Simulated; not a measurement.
# AlN3F6, PBE: a self-consistent calculation at fixed positions

Program: an electronic-structure code (development build), plane waves with its own PAW datasets. The cell is a known structure type with other elements put in, then strained and with its atoms displaced. It was generated, and needn't be a real material.

## Input

Lengths are in Å, energies in eV and positions fractional. Keys for the starting density, mixing and convergence are left out.

```yaml
crystal:
  lattice:
    - [-0.089984, 5.081855, -0.037482]
    - [2.572459, -2.612483, 3.63863]
    - [2.41599, 2.522404, -3.59159]
  atoms:
    - { symbol: Al, position: [0.993325, 0.973651, 0.008004] }
    - { symbol: "N", position: [0.507723, 0.495871, 0.491853] }
    - { symbol: "N", position: [0.752962, 0.256847, 0.750609] }
    - { symbol: "N", position: [0.227041, 0.756506, 0.273462] }
    - { symbol: F, position: [0.220944, 0.178835, 0.761665] }
    - { symbol: F, position: [0.751048, 0.769567, 0.242436] }
    - { symbol: F, position: [0.234916, 0.249193, 0.227914] }
    - { symbol: F, position: [0.783235, 0.786916, 0.787481] }
    - { symbol: F, position: [0.810383, 0.227605, 0.232324] }
    - { symbol: F, position: [0.22061, 0.749976, 0.755774] }
kpoints:
  mp_grid: { grid: [5, 4, 5], shift: [0.5, 0.5, 0.5] }
magnetization:
  spin_polarized: false
scf:
  occupations: { method: fermi_dirac }
  lower_state_search: "off"
hamiltonian:
  pseudopotentials: { kind: paw }
  xc: pbe
basis:
  ecutwfc: 420
```

## Result

- Free energy: -6513.1075 eV per cell, -651.3107 eV per atom (its zero depends on the PAW datasets)
- Energy extrapolated to zero smearing: -6512.8271 eV per cell
- Valence electrons: 60
- k-points at the start of the run: 50
- Spin: not polarised

Electrons near each atom are the smooth valence density's integral over a sphere (radii in Å: Al 1.40, N 1.02, F 0.96). The spheres may overlap, only waves up to 11 Å⁻¹ are summed, and the values aren't ionic charges.

| Atom | Electrons |
|---|---|
| Al 1 | 10.15 |
| N 2 | 3.96 |
| N 3 | 3.98 |
| N 4 | 3.98 |
| F 5 | 6.73 |
| F 6 | 6.76 |
| F 7 | 6.73 |
| F 8 | 6.81 |
| F 9 | 6.75 |
| F 10 | 6.73 |

Long-wave Fourier components of the smooth valence density, as its integral over the cell times exp(-iG·r), in electrons:

| h k l | d, Å | Re | Im |
|---|---|---|---|
| 1 -1 1 | 4.177 | 6.47 | -0.71 |
| 0 1 0 | 4.133 | 3.16 | 0.54 |
| 1 0 0 | 4.121 | 4.49 | -0.02 |
| 0 0 1 | 4.062 | 0.85 | -0.23 |
| 1 -1 0 | 3.623 | 9.55 | 0.56 |
| 0 1 -1 | 3.596 | 9.71 | -2.41 |
| 1 0 1 | 3.496 | 9.18 | 1.45 |
| 1 -2 1 | 2.583 | 0.45 | 5.30 |
| 2 -1 1 | 2.539 | 0.33 | 2.61 |
| 1 0 -1 | 2.523 | -1.21 | 0.67 |
| 1 1 0 | 2.510 | -0.68 | -0.78 |
| 1 -1 2 | 2.503 | -0.83 | 0.19 |
| 0 1 1 | 2.493 | -1.60 | 1.49 |
| 2 -2 1 | 2.201 | -0.73 | 1.41 |

This state isn't known to be the ground state.
